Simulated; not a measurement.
# Rb2O6P2H2, PBE: a self-consistent calculation at fixed positions

Program: an electronic-structure code (development build), plane waves with its own PAW datasets. The cell is a known structure type with other elements put in, then strained and with its atoms displaced. It was generated, and needn't be a real material.

## Input

Lengths are in Å, energies in eV and positions fractional. Keys for the starting density, mixing and convergence are left out.

```yaml
crystal:
  lattice:
    - [-0.244986, 6.299305, -0.031494]
    - [7.652264, 3.207975, -0.154275]
    - [1.077355, 0.032727, -3.937622]
  atoms:
    - { symbol: Rb, position: [0.329559, 0.321533, 0.706843] }
    - { symbol: Rb, position: [0.669769, 0.677911, 0.298448] }
    - { symbol: O, position: [0.800319, 0.376741, 0.909939] }
    - { symbol: O, position: [0.196743, 0.625255, 0.091827] }
    - { symbol: O, position: [0.724765, 0.150086, 0.270588] }
    - { symbol: O, position: [0.281355, 0.849388, 0.730015] }
    - { symbol: O, position: [0.10172, 0.15506, 0.26308] }
    - { symbol: O, position: [0.899795, 0.842818, 0.738328] }
    - { symbol: P, position: [0.879214, 0.232879, 0.138696] }
    - { symbol: P, position: [0.117555, 0.768757, 0.857587] }
    - { symbol: H, position: [0.809527, 0.041806, 0.454739] }
    - { symbol: H, position: [0.189279, 0.956165, 0.547898] }
kpoints:
  mp_grid: { grid: [3, 3, 5], shift: [0.5, 0.0, 0.0] }
magnetization:
  spin_polarized: false
scf:
  occupations: { method: fermi_dirac }
  lower_state_search: "off"
hamiltonian:
  pseudopotentials: { kind: paw }
  xc: pbe
basis:
  ecutwfc: 420
```

## Result

- Free energy: -11474.4928 eV per cell, -956.2077 eV per atom (its zero depends on the PAW datasets)
- Energy extrapolated to zero smearing: -11474.4542 eV per cell
- Valence electrons: 66
- k-points at the start of the run: 23
- Spin: not polarised

Electrons near each atom are the smooth valence density's integral over a sphere (radii in Å: Rb 1.40, O 0.95, P 1.39, H 0.66). The spheres may overlap, only waves up to 11 Å⁻¹ are summed, and the values aren't ionic charges.

| Atom | Electrons |
|---|---|
| Rb 1 | 7.46 |
| Rb 2 | 7.46 |
| O 3 | 6.23 |
| O 4 | 6.21 |
| O 5 | 6.19 |
| O 6 | 6.15 |
| O 7 | 6.07 |
| O 8 | 6.12 |
| P 9 | 12.02 |
| P 10 | 11.95 |
| H 11 | 1.01 |
| H 12 | 1.02 |

Long-wave Fourier components of the smooth valence density, as its integral over the cell times exp(-iG·r), in electrons:

| h k l | d, Å | Re | Im |
|---|---|---|---|
| 0 1 0 | 7.458 | 0.81 | 0.10 |
| 1 0 0 | 5.875 | 9.99 | 0.05 |
| 1 1 0 | 5.736 | 10.6 | -0.13 |
| 1 -1 0 | 3.968 | -0.60 | -0.10 |
| 0 1 1 | 3.957 | -13.9 | -0.17 |
| 0 0 1 | 3.918 | 5.45 | 0.06 |
| 1 2 0 | 3.841 | 0.33 | -0.14 |
| 0 2 0 | 3.729 | -17.0 | -0.04 |
| 1 1 1 | 3.431 | -1.75 | -0.03 |
| 1 0 -1 | 3.421 | -4.09 | 0.14 |
| 0 2 1 | 3.185 | -30.6 | 0.06 |
| 1 -1 -1 | 3.151 | -22.8 | -0.18 |
| 2 1 0 | 3.150 | 7.60 | 0.52 |
| 0 1 -1 | 3.125 | 0.49 | -0.08 |

This state isn't known to be the ground state.
